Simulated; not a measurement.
# PtCuHf, PBEsol: a self-consistent calculation at fixed positions

Program: an electronic-structure code (development build), plane waves with its own PAW datasets. The cell is a known structure type with other elements put in, at an estimated volume. It was generated, and needn't be a real material.

## Input

Lengths are in Å, energies in eV and positions fractional. Keys for the starting density, mixing and convergence are left out.

```yaml
crystal:
  lattice:
    - [1.880561, 3.257226, 0.0]
    - [-1.880561, 3.257226, 0.0]
    - [0.0, 0.0, 6.098581]
  atoms:
    - { symbol: Pt, position: [0.3333, 0.3334, 0.226] }
    - { symbol: Cu, position: [0.3333, 0.3334, 0.631] }
    - { symbol: Hf, position: [0.0, 0.0, 0.0] }
kpoints:
  mp_grid: { grid: [6, 6, 3], shift: [0.0, 0.0, 0.0] }
magnetization:
  spin_polarized: false
scf:
  occupations: { method: gaussian, width: 0.0236 }
  lower_state_search: "off"
hamiltonian:
  pseudopotentials: { kind: paw }
  xc: pbesol
basis:
  ecutwfc: 420
```

## Result

- Free energy: -34569.5203 eV per cell, -11523.1734 eV per atom (its zero depends on the PAW datasets)
- Energy extrapolated to zero smearing: -34569.5196 eV per cell
- Valence electrons: 63
- k-points at the start of the run: 34
- Spin: not polarised

Electrons near each atom are the smooth valence density's integral over a sphere (radii in Å: Pt 1.40, Cu 1.40, Hf 1.40). The spheres may overlap, only waves up to 11 Å⁻¹ are summed, and the values aren't ionic charges.

| Atom | Electrons |
|---|---|
| Pt 1 | 17.08 |
| Cu 2 | 18.23 |
| Hf 3 | 23.95 |

Long-wave Fourier components of the smooth valence density, as its integral over the cell times exp(-iG·r), in electrons:

| h k l | d, Å | Re | Im |
|---|---|---|---|
| 0 0 1 | 6.099 | 13.5 | -2.71 |
| 0 1 0 | 3.257 | 4.83 | -23.1 |
| 1 1 0 | 3.257 | 4.84 | 23.1 |
| 1 0 0 | 3.257 | 4.84 | -23.1 |
| 0 0 2 | 3.049 | 5.94 | -18.1 |
| 0 1 1 | 2.873 | 21.0 | 6.75 |
| 0 1 -1 | 2.873 | 20.6 | 7.06 |
| 1 0 1 | 2.873 | 21.0 | 6.75 |
| 1 0 -1 | 2.873 | 20.6 | 7.07 |
| 1 1 1 | 2.873 | 20.6 | -7.07 |
| 1 1 -1 | 2.873 | 21.0 | -6.75 |
| 0 1 2 | 2.226 | 5.14 | 14.3 |
| 0 1 -2 | 2.226 | 30.4 | -0.28 |
| 1 0 2 | 2.226 | 5.13 | 14.3 |

This state isn't known to be the ground state.
